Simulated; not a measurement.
# O2Sb4Ba4Mn4, revPBE: a self-consistent calculation at fixed positions

Program: an electronic-structure code (development build), plane waves with its own PAW datasets. The cell is strained, with displaced atoms. It was generated, and needn't be a real material.

## Input

Lengths are in Å, energies in eV and positions fractional. Keys for the starting density, mixing and convergence are left out.

```yaml
crystal:
  lattice:
    - [4.908269, 0.060341, 0.171206]
    - [-2.401877, 4.011392, 0.046437]
    - [0.728442, 0.648709, 20.21215]
  atoms:
    - { symbol: O, position: [0.384052, 0.657452, 0.742446] }
    - { symbol: O, position: [0.659016, 0.300172, 0.251164] }
    - { symbol: Sb, position: [0.333632, 0.656751, 0.391985] }
    - { symbol: Sb, position: [0.693963, 0.33246, 0.891838] }
    - { symbol: Sb, position: [0.301953, 0.641692, 0.120214] }
    - { symbol: Sb, position: [0.699903, 0.411704, 0.623639] }
    - { symbol: Ba, position: [0.013661, 0.074036, 0.243006] }
    - { symbol: Ba, position: [0.031529, 0.065038, 0.74507] }
    - { symbol: Ba, position: [0.913063, 0.938683, 0.005082] }
    - { symbol: Ba, position: [0.937127, 0.00015, 0.484172] }
    - { symbol: Mn, position: [0.314223, 0.716133, 0.646165] }
    - { symbol: Mn, position: [0.598354, 0.29706, 0.154769] }
    - { symbol: Mn, position: [0.344837, 0.684234, 0.844017] }
    - { symbol: Mn, position: [0.683768, 0.287838, 0.349573] }
kpoints:
  mp_grid: { grid: [4, 5, 1], shift: [0.0, 0.0, 0.5] }
magnetization:
  spin_polarized: false
scf:
  occupations: { method: fermi_dirac, width: 0.0305 }
  lower_state_search: "off"
hamiltonian:
  pseudopotentials: { kind: paw }
  xc: revpbe
basis:
  ecutwfc: 420
```

## Result

- Free energy: -66533.5083 eV per cell, -4752.3935 eV per atom (its zero depends on the PAW datasets)
- Energy extrapolated to zero smearing: -66533.4662 eV per cell
- Valence electrons: 172
- k-points at the start of the run: 11
- Spin: not polarised

Electrons near each atom are the smooth valence density's integral over a sphere (radii in Å: O 0.95, Sb 1.40, Ba 1.40, Mn 1.40). The spheres may overlap, only waves up to 11 Å⁻¹ are summed, and the values aren't ionic charges.

| Atom | Electrons |
|---|---|
| O 1 | 5.59 |
| O 2 | 5.61 |
| Sb 3 | 13.17 |
| Sb 4 | 13.07 |
| Sb 5 | 13.15 |
| Sb 6 | 13.11 |
| Ba 7 | 7.46 |
| Ba 8 | 7.44 |
| Ba 9 | 7.36 |
| Ba 10 | 7.39 |
| Mn 11 | 14.25 |
| Mn 12 | 14.32 |
| Mn 13 | 14.12 |
| Mn 14 | 14.25 |

Long-wave Fourier components of the smooth valence density, as its integral over the cell times exp(-iG·r), in electrons:

| h k l | d, Å | Re | Im |
|---|---|---|---|
| 0 0 1 | 20.144 | -1.03 | -1.21 |
| 0 0 2 | 10.072 | -23.9 | -1.53 |
| 0 0 3 | 6.715 | 0.49 | -2.88 |
| 0 0 4 | 5.036 | -50.9 | 11.3 |
| 1 0 0 | 4.228 | -29.2 | 2.05 |
| 1 0 1 | 4.218 | 11.0 | 2.04 |
| 1 -1 0 | 4.147 | -34.0 | 5.73 |
| 1 -1 1 | 4.083 | -9.85 | -1.24 |
| 1 0 -1 | 4.062 | -16.0 | -2.18 |
| 1 -1 -1 | 4.041 | 14.2 | -2.58 |
| 1 0 2 | 4.035 | 5.12 | 6.56 |
| 0 1 0 | 4.035 | -26.1 | -1.22 |
| 0 0 5 | 4.029 | 4.09 | -4.16 |
| 0 1 1 | 4.005 | -24.8 | -7.11 |

This state isn't known to be the ground state.
